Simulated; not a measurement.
# Ni2Cl2, a composed functional: a self-consistent calculation at fixed positions

Program: an electronic-structure code (development build), plane waves with its own PAW datasets. The cell is a known structure type with other elements put in, at an estimated volume. It was generated, and needn't be a real material.

## Input

Lengths are in Å, energies in eV and positions fractional. Keys for the starting density, mixing and convergence are left out.

```yaml
crystal:
  lattice:
    - [3.825608, 0.0, 0.0]
    - [-1.912804, 3.313075, 0.0]
    - [0.0, 0.0, 6.281434]
  atoms:
    - { symbol: Ni, position: [0.33333, 0.66667, 0.0], spin: 2.0 }
    - { symbol: Ni, position: [0.66666, 0.33333, 0.5], spin: 2.0 }
    - { symbol: Cl, position: [0.33333, 0.66667, 0.385], spin: 0.0 }
    - { symbol: Cl, position: [0.66666, 0.33333, 0.885], spin: 0.0 }
kpoints:
  mp_grid: { grid: [5, 5, 3], shift: [0, 0, 0] }
magnetization:
  spin_polarized: true
scf:
  occupations: { method: gaussian, width: 0.1181 }
hamiltonian:
  pseudopotentials: { kind: paw }
  xc:
    exchange: pbe
    correlation: pbe
    exx: [{ coeff: 0.289, omega: 0.917 }, { coeff: 0.135 }]
basis:
  ecutwfc: 420
```

## Result

- Free energy: -13837.9329 eV per cell, -3459.4832 eV per atom (its zero depends on the PAW datasets)
- Energy extrapolated to zero smearing: -13837.9329 eV per cell
- Valence electrons: 50
- k-points at the start of the run: 10
- Spin: collinear
- Total spin moment of the cell: about 2.0 μB

Electrons near each atom are the smooth valence density's integral over a sphere (radii in Å: Ni 1.38, Cl 1.28). The spheres may overlap, only waves up to 11 Å⁻¹ are summed, and the values aren't ionic charges. The spin moments are the program's own, from other spheres that don't overlap.

| Atom | Electrons | Spin moment, μB |
|---|---|---|
| Ni 1 | 17.44 | 0.95 |
| Ni 2 | 17.44 | 0.95 |
| Cl 3 | 6.36 | 0.02 |
| Cl 4 | 6.36 | 0.02 |

Long-wave Fourier components of the smooth valence density, as its integral over the cell times exp(-iG·r), in electrons:

| h k l | d, Å | Re | Im |
|---|---|---|---|
| 1 0 0 | 3.313 | -18.2 | -0.09 |
| 1 -1 0 | 3.313 | -18.2 | 0.00 |
| 0 1 0 | 3.313 | -18.2 | -0.09 |
| 0 0 2 | 3.141 | 28.7 | 7.40 |
| 1 0 1 | 2.930 | -3.85 | -19.1 |
| 1 0 -1 | 2.930 | 3.86 | -19.0 |
| 1 -1 1 | 2.930 | 3.82 | 18.9 |
| 1 -1 -1 | 2.930 | -3.82 | 18.9 |
| 0 1 1 | 2.930 | 3.85 | 19.1 |
| 0 1 -1 | 2.930 | -3.86 | 19.0 |
| 1 0 2 | 2.279 | -12.1 | -2.12 |
| 1 0 -2 | 2.279 | -11.9 | 1.95 |
| 1 -1 2 | 2.279 | -12.0 | -2.01 |
| 1 -1 -2 | 2.279 | -12.0 | 2.01 |

This state isn't known to be the ground state.
